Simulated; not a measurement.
# Ga2O6MnW, r2SCAN: a self-consistent calculation at fixed positions

Program: an electronic-structure code (development build), plane waves with its own PAW datasets. The cell is a known structure type with other elements put in, at an estimated volume. It was generated, and needn't be a real material.

## Input

Lengths are in Å, energies in eV and positions fractional. Keys for the starting density, mixing and convergence are left out.

```yaml
crystal:
  lattice:
    - [0.0, 3.683564, 3.683564]
    - [3.683564, 0.0, 3.683564]
    - [3.683564, 3.683564, 0.0]
  atoms:
    - { symbol: Ga, position: [0.25, 0.25, 0.25] }
    - { symbol: Ga, position: [0.75, 0.75, 0.75] }
    - { symbol: O, position: [0.75, 0.25, 0.25] }
    - { symbol: O, position: [0.25, 0.75, 0.25] }
    - { symbol: O, position: [0.25, 0.75, 0.75] }
    - { symbol: O, position: [0.75, 0.25, 0.75] }
    - { symbol: O, position: [0.25, 0.25, 0.75] }
    - { symbol: O, position: [0.75, 0.75, 0.25] }
    - { symbol: Mn, position: [0.0, 0.0, 0.0] }
    - { symbol: W, position: [0.5, 0.5, 0.5] }
kpoints:
  mp_grid: { grid: [4, 4, 4], shift: [0.0, 0.0, 0.0] }
magnetization:
  spin_polarized: false
scf:
  occupations: { method: fermi_dirac, width: 0.0352 }
  lower_state_search: "off"
hamiltonian:
  pseudopotentials: { kind: paw }
  xc: r2scan
basis:
  ecutwfc: 500
```

## Result

- Free energy: -25290.7278 eV per cell, -2529.0728 eV per atom (its zero depends on the PAW datasets)
- Energy extrapolated to zero smearing: -25290.7183 eV per cell
- Valence electrons: 91
- k-points at the start of the run: 8
- Spin: not polarised

Electrons near each atom are the smooth valence density's integral over a sphere (radii in Å: Ga 1.40, O 0.95, Mn 1.40, W 1.40). The spheres may overlap, only waves up to 11 Å⁻¹ are summed, and the values aren't ionic charges.

| Atom | Electrons |
|---|---|
| Ga 1 | 11.69 |
| Ga 2 | 11.69 |
| O 3 | 5.87 |
| O 4 | 5.87 |
| O 5 | 5.87 |
| O 6 | 5.87 |
| O 7 | 5.87 |
| O 8 | 5.87 |
| Mn 9 | 16.58 |
| W 10 | 14.42 |

Long-wave Fourier components of the smooth valence density, as its integral over the cell times exp(-iG·r), in electrons:

| h k l | d, Å | Re | Im |
|---|---|---|---|
| 0 1 0 | 4.253 | 2.47 | 0.00 |
| 1 0 0 | 4.253 | 2.47 | 0.00 |
| 0 0 1 | 4.253 | 2.47 | 0.00 |
| 1 1 1 | 4.253 | 2.47 | 0.00 |
| 1 1 0 | 3.684 | 10.1 | 0.00 |
| 0 1 1 | 3.684 | 10.1 | 0.00 |
| 1 0 1 | 3.684 | 10.1 | 0.00 |
| 1 -1 0 | 2.605 | 24.0 | 0.00 |
| 0 1 -1 | 2.605 | 24.0 | 0.00 |
| 1 0 -1 | 2.605 | 24.0 | 0.00 |
| 1 2 1 | 2.605 | 24.0 | 0.00 |
| 2 1 1 | 2.605 | 24.0 | 0.00 |
| 1 1 2 | 2.605 | 24.0 | 0.00 |
| 0 2 1 | 2.221 | 3.49 | 0.00 |

This state isn't known to be the ground state.
